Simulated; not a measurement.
# WPd2Ge2, r2SCAN: a self-consistent calculation at fixed positions

Program: an electronic-structure code (development build), plane waves with its own PAW datasets. The cell is a known structure type with other elements put in, at an estimated volume. It was generated, and needn't be a real material.

## Input

Lengths are in Å, energies in eV and positions fractional. Keys for the starting density, mixing and convergence are left out.

```yaml
crystal:
  lattice:
    - [0.0, 4.00470102, 0.0]
    - [4.00470102, 0.0, 0.0]
    - [2.00235101, 2.00235101, -4.99647413]
  atoms:
    - { symbol: W, position: [0.0, 0.0, 0.0] }
    - { symbol: Pd, position: [0.75, 0.25, 0.5] }
    - { symbol: Pd, position: [0.25, 0.75, 0.5] }
    - { symbol: Ge, position: [0.3755, 0.3755, 0.249] }
    - { symbol: Ge, position: [0.6245, 0.6245, 0.751] }
kpoints:
  mp_grid: { grid: [5, 5, 4], shift: [0.0, 0.0, 0.0] }
magnetization:
  spin_polarized: false
scf:
  occupations: { method: fermi_dirac, width: 0.0856 }
  lower_state_search: "off"
hamiltonian:
  pseudopotentials: { kind: paw }
  xc: r2scan
basis:
  ecutwfc: 500
```

## Result

- Free energy: -32972.1818 eV per cell, -6594.4364 eV per atom (its zero depends on the PAW datasets)
- Energy extrapolated to zero smearing: -32972.1552 eV per cell
- Valence electrons: 78
- k-points at the start of the run: 33
- Spin: not polarised

Electrons near each atom are the smooth valence density's integral over a sphere (radii in Å: W 1.40, Pd 1.40, Ge 1.40). The spheres may overlap, only waves up to 11 Å⁻¹ are summed, and the values aren't ionic charges.

| Atom | Electrons |
|---|---|
| W 1 | 11.95 |
| Pd 2 | 17.80 |
| Pd 3 | 17.80 |
| Ge 4 | 13.53 |
| Ge 5 | 13.53 |

Long-wave Fourier components of the smooth valence density, as its integral over the cell times exp(-iG·r), in electrons:

| h k l | d, Å | Re | Im |
|---|---|---|---|
| 0 0 1 | 4.997 | -19.5 | 0.00 |
| 0 1 0 | 3.717 | -6.30 | 0.00 |
| 0 1 1 | 3.717 | -6.30 | 0.00 |
| 1 0 0 | 3.717 | -6.30 | 0.00 |
| 1 0 1 | 3.717 | -6.30 | 0.00 |
| 1 1 1 | 2.832 | 3.19 | 0.00 |
| 1 -1 0 | 2.832 | 3.19 | 0.00 |
| 0 1 2 | 2.561 | 18.2 | 0.00 |
| 1 0 2 | 2.561 | 18.2 | 0.00 |
| 0 1 -1 | 2.561 | 18.2 | 0.00 |
| 1 0 -1 | 2.561 | 18.2 | 0.00 |
| 0 0 2 | 2.498 | 8.09 | 0.00 |
| 1 1 0 | 2.464 | 25.1 | 0.00 |
| 1 1 2 | 2.464 | 25.1 | 0.00 |

This state isn't known to be the ground state.
